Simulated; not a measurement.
# Se4Na2Fe2, PBE: a self-consistent calculation at fixed positions

Program: an electronic-structure code (development build), plane waves with its own PAW datasets. The cell is a known structure type with other elements put in, then strained and with its atoms displaced. It was generated, and needn't be a real material.

## Input

Lengths are in Å, energies in eV and positions fractional. Keys for the starting density, mixing and convergence are left out.

```yaml
crystal:
  lattice:
    - [-4.3e-05, 0.058278, 5.538245]
    - [6.421383, -0.077804, -5.0e-05]
    - [3.143304, 5.579804, -2.710708]
  atoms:
    - { symbol: Se, position: [0.882909, 0.113166, 0.194287] }
    - { symbol: Se, position: [0.633142, 0.901846, 0.777091] }
    - { symbol: Se, position: [0.171026, 0.332372, 0.810474] }
    - { symbol: Se, position: [0.355136, 0.670398, 0.228987] }
    - { symbol: Na, position: [0.337264, 0.714926, 0.561865] }
    - { symbol: Na, position: [0.72803, 0.287364, 0.437942] }
    - { symbol: Fe, position: [0.041112, 0.012607, 0.023172] }
    - { symbol: Fe, position: [0.490071, 0.028721, 0.988909] }
kpoints:
  mp_grid: { grid: [4, 3, 3], shift: [0.5, 0.5, 0.0] }
magnetization:
  spin_polarized: false
scf:
  occupations: { method: fermi_dirac }
  lower_state_search: "off"
hamiltonian:
  pseudopotentials: { kind: paw }
  xc: pbe
basis:
  ecutwfc: 420
```

## Result

- Free energy: -33812.0279 eV per cell, -4226.5035 eV per atom (its zero depends on the PAW datasets)
- Energy extrapolated to zero smearing: -33811.8902 eV per cell
- Valence electrons: 114
- k-points at the start of the run: 18
- Spin: not polarised

Electrons near each atom are the smooth valence density's integral over a sphere (radii in Å: Se 1.40, Na 1.40, Fe 1.40). The spheres may overlap, only waves up to 11 Å⁻¹ are summed, and the values aren't ionic charges.

| Atom | Electrons |
|---|---|
| Se 1 | 15.40 |
| Se 2 | 15.06 |
| Se 3 | 15.25 |
| Se 4 | 15.12 |
| Na 5 | 8.52 |
| Na 6 | 8.33 |
| Fe 7 | 16.33 |
| Fe 8 | 15.98 |

Long-wave Fourier components of the smooth valence density, as its integral over the cell times exp(-iG·r), in electrons:

| h k l | d, Å | Re | Im |
|---|---|---|---|
| 0 0 1 | 5.646 | 28.2 | -1.29 |
| 0 1 0 | 5.639 | 33.3 | -4.51 |
| 0 1 1 | 5.524 | 34.6 | -7.82 |
| 1 0 0 | 5.013 | -6.57 | -6.93 |
| 1 0 -1 | 4.931 | 3.51 | 1.85 |
| 1 1 0 | 4.194 | 13.9 | -4.60 |
| 1 -1 -1 | 4.192 | 15.7 | -1.89 |
| 1 -1 0 | 3.418 | -9.73 | 41.3 |
| 1 1 1 | 3.367 | -18.3 | -46.6 |
| 1 1 -1 | 3.366 | -9.47 | 47.6 |
| 1 -1 -2 | 3.316 | -12.6 | -38.2 |
| 0 1 -1 | 3.282 | 27.3 | -7.32 |
| 0 1 2 | 3.213 | 26.2 | -12.8 |
| 0 2 1 | 3.210 | -5.11 | -4.07 |

This state isn't known to be the ground state.
